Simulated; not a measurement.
# H2O4In2, PBE: a self-consistent calculation at fixed positions

Program: an electronic-structure code (development build), plane waves with its own PAW datasets. The cell is strained, with displaced atoms. It was generated, and needn't be a real material.

## Input

Lengths are in Å, energies in eV and positions fractional. Keys for the starting density, mixing and convergence are left out.

```yaml
crystal:
  lattice:
    - [5.157533, -0.017265, 0.106097]
    - [-0.014967, 4.565941, -0.04581]
    - [0.065957, -0.03285, 3.203684]
  atoms:
    - { symbol: H, position: [0.511672, 0.203756, 0.008131] }
    - { symbol: H, position: [0.025401, 0.800081, 0.506116] }
    - { symbol: O, position: [0.636247, 0.980275, 0.009597] }
    - { symbol: O, position: [0.154153, 0.985957, 0.496686] }
    - { symbol: O, position: [0.333522, 0.499529, 0.996368] }
    - { symbol: O, position: [0.854009, 0.535485, 0.513852] }
    - { symbol: In, position: [0.962429, 0.229004, 0.016863] }
    - { symbol: In, position: [0.508388, 0.742005, 0.467941] }
kpoints:
  mp_grid: { grid: [4, 4, 6], shift: [0.5, 0.0, 0.0] }
magnetization:
  spin_polarized: false
scf:
  occupations: { method: fermi_dirac }
  lower_state_search: "off"
hamiltonian:
  pseudopotentials: { kind: paw }
  xc: pbe
basis:
  ecutwfc: 420
```

## Result

- Free energy: -13496.2551 eV per cell, -1687.0319 eV per atom (its zero depends on the PAW datasets)
- Energy extrapolated to zero smearing: -13496.2551 eV per cell
- Valence electrons: 52
- k-points at the start of the run: 48
- Spin: not polarised

Electrons near each atom are the smooth valence density's integral over a sphere (radii in Å: H 0.66, O 0.95, In 1.40). The spheres may overlap, only waves up to 11 Å⁻¹ are summed, and the values aren't ionic charges.

| Atom | Electrons |
|---|---|
| H 1 | 0.65 |
| H 2 | 0.88 |
| O 3 | 5.87 |
| O 4 | 5.84 |
| O 5 | 5.67 |
| O 6 | 5.73 |
| In 7 | 11.70 |
| In 8 | 12.07 |

Long-wave Fourier components of the smooth valence density, as the integral over the cell of the density times exp(-iG·r), in electrons:

| h k l | d, Å | Re | Im |
|---|---|---|---|
| 1 0 0 | 5.154 | -0.17 | 2.05 |
| 0 1 0 | 4.565 | 1.10 | 2.40 |
| 1 -1 0 | 3.428 | 0.00 | 15.0 |
| 1 1 0 | 3.407 | 1.30 | -14.4 |
| 0 0 1 | 3.201 | 0.10 | -2.28 |
| 1 0 1 | 2.771 | 2.92 | 2.03 |
| 1 0 -1 | 2.671 | 2.48 | 0.02 |
| 0 1 -1 | 2.646 | 0.52 | -14.1 |
| 0 1 1 | 2.597 | 1.61 | -15.4 |
| 2 0 0 | 2.577 | 8.15 | 1.72 |
| 1 -1 1 | 2.391 | 0.24 | 13.1 |
| 1 1 1 | 2.347 | -0.08 | 10.9 |
| 1 1 -1 | 2.319 | 2.96 | 11.4 |
| 1 -1 -1 | 2.292 | -3.96 | 12.6 |

This state isn't known to be the ground state.
